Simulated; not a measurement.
# C2Rh4B4Ce2, a composed functional: a self-consistent calculation at fixed positions

Program: an electronic-structure code (development build), plane waves with its own PAW datasets. The cell is disordered. It was generated, and needn't be a real material.

## Input

Lengths are in Å, energies in eV and positions fractional. Keys for the starting density, mixing and convergence are left out.

```yaml
crystal:
  lattice:
    - [5.766203, -0.008381, -1.248306]
    - [-0.933902, 5.578506, 0.665738]
    - [-0.26815, 0.103465, 5.412244]
  atoms:
    - { symbol: C, position: [0.173034, 0.716414, 0.514644] }
    - { symbol: C, position: [0.952268, 0.969346, 0.706304] }
    - { symbol: Rh, position: [0.59459, 0.176142, 0.418376] }
    - { symbol: Rh, position: [0.767401, 0.94195, 0.99842] }
    - { symbol: Rh, position: [0.343021, 0.837393, 0.032927] }
    - { symbol: Rh, position: [0.876719, 0.52614, 0.254481] }
    - { symbol: B, position: [0.970857, 0.688383, 0.902306] }
    - { symbol: B, position: [0.065803, 0.22165, 0.404309] }
    - { symbol: B, position: [0.947025, 0.89658, 0.399958] }
    - { symbol: B, position: [0.216358, 0.024896, 0.281969] }
    - { symbol: Ce, position: [0.195395, 0.351622, 0.86708] }
    - { symbol: Ce, position: [0.586106, 0.656167, 0.554207] }
kpoints:
  mp_grid: { grid: [3, 3, 4], shift: [0.5, 0.0, 0.5] }
magnetization:
  spin_polarized: false
scf:
  occupations: { method: methfessel_paxton, width: 0.0133 }
  lower_state_search: "off"
hamiltonian:
  pseudopotentials: { kind: paw }
  xc:
    exchange: { pbe: { weight: 1.0, kappa: 1.118, mu: 0.2503 } }
    correlation: pbesol
basis:
  ecutwfc: 420
```

## Result

- Free energy: -40142.8397 eV per cell, -3345.2366 eV per atom (its zero depends on the PAW datasets)
- Energy extrapolated to zero smearing: -40142.8399 eV per cell
- Valence electrons: 112
- k-points at the start of the run: 18
- Spin: not polarised

Electrons near each atom are the smooth valence density's integral over a sphere (radii in Å: C 1.06, Rh 1.40, B 1.15, Ce 1.40). The spheres may overlap, only waves up to 11 Å⁻¹ are summed, and the values aren't ionic charges.

| Atom | Electrons |
|---|---|
| C 1 | 3.64 |
| C 2 | 3.80 |
| Rh 3 | 16.20 |
| Rh 4 | 16.46 |
| Rh 5 | 16.38 |
| Rh 6 | 16.51 |
| B 7 | 3.00 |
| B 8 | 2.79 |
| B 9 | 3.34 |
| B 10 | 2.95 |
| Ce 11 | 9.44 |
| Ce 12 | 9.55 |

Long-wave Fourier components of the smooth valence density, as its integral over the cell times exp(-iG·r), in electrons:

| h k l | d, Å | Re | Im |
|---|---|---|---|
| 1 0 0 | 5.628 | -0.68 | 13.1 |
| 0 1 0 | 5.567 | 9.75 | 12.3 |
| 0 0 1 | 5.208 | 6.65 | -15.3 |
| 1 0 -1 | 4.381 | -4.12 | -8.13 |
| 1 -1 0 | 4.308 | -13.0 | 0.82 |
| 0 1 1 | 4.009 | 10.5 | 19.5 |
| 1 -1 -1 | 3.849 | 17.9 | -3.00 |
| 1 1 0 | 3.681 | -7.93 | 4.04 |
| 0 1 -1 | 3.626 | 13.3 | 11.4 |
| 1 0 1 | 3.434 | 16.0 | -8.31 |
| 1 1 -1 | 3.143 | -0.09 | -8.73 |
| 1 -1 1 | 2.962 | -14.7 | 30.7 |
| 1 1 1 | 2.885 | -10.7 | 1.63 |
| 2 0 0 | 2.814 | -8.88 | 5.25 |

This state isn't known to be the ground state.
